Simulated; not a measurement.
# SbBi2Mg, HSE06: a self-consistent calculation at fixed positions

Program: an electronic-structure code (development build), plane waves with its own PAW datasets. The cell is a known structure type with other elements put in, then strained and with its atoms displaced. It was generated, and needn't be a real material.

## Input

Lengths are in Å, energies in eV and positions fractional. Keys for the starting density, mixing and convergence are left out.

```yaml
crystal:
  lattice:
    - [-0.003565, 3.582393, 3.544103]
    - [3.593365, 0.024535, 3.516002]
    - [3.620927, 3.581854, -0.003027]
  atoms:
    - { symbol: Sb, position: [0.491531, 0.480424, 0.531418] }
    - { symbol: Bi, position: [0.221355, 0.232344, 0.224575] }
    - { symbol: Bi, position: [0.766589, 0.689844, 0.818299] }
    - { symbol: Mg, position: [0.958002, 0.913675, 0.044429] }
kpoints:
  mp_grid: { grid: [3, 3, 3], shift: [0, 0, 0] }
magnetization:
  spin_polarized: false
scf:
  occupations: { method: fermi_dirac, width: 0.0706 }
hamiltonian:
  pseudopotentials: { kind: paw }
  xc: hse06
basis:
  ecutwfc: 420
```

## Result

The hybrid ran on the mesh above. Its free energy and density were then corrected to a 4×5×4 mesh, by adding the change that a PBE run showed between the two meshes.

- Free energy: -33211.1809 eV per cell, -8302.7952 eV per atom (its zero depends on the PAW datasets)
- Valence electrons: 55
- k-points at the start of the run: 14
- Spin: not polarised

Electrons near each atom are the smooth valence density's integral over a sphere (radii in Å: Sb 1.40, Bi 1.40, Mg 1.40). The spheres may overlap, only waves up to 11 Å⁻¹ are summed, and the values aren't ionic charges.

| Atom | Electrons |
|---|---|
| Sb 1 | 13.18 |
| Bi 2 | 13.02 |
| Bi 3 | 13.02 |
| Mg 4 | 9.06 |

Long-wave Fourier components of the smooth valence density, as its integral over the cell times exp(-iG·r), in electrons:

| h k l | d, Å | Re | Im |
|---|---|---|---|
| 1 0 0 | 4.135 | -0.31 | 1.63 |
| 0 0 1 | 4.133 | 2.90 | -0.88 |
| 1 1 1 | 4.129 | -10.2 | 3.36 |
| 0 1 0 | 4.091 | -6.71 | 2.12 |
| 0 1 1 | 3.609 | -0.99 | -0.79 |
| 1 0 1 | 3.570 | 0.75 | 0.08 |
| 1 1 0 | 3.531 | -2.71 | 2.09 |
| 1 1 2 | 2.546 | 24.4 | 0.11 |
| 1 0 -1 | 2.535 | 25.5 | 7.47 |
| 1 -1 0 | 2.529 | 25.8 | -4.85 |
| 2 1 1 | 2.519 | 23.3 | 6.98 |
| 1 2 1 | 2.513 | 22.0 | 11.2 |
| 0 1 -1 | 2.502 | 22.2 | 11.4 |
| 0 1 2 | 2.178 | -4.62 | 1.77 |

This state isn't known to be the ground state.
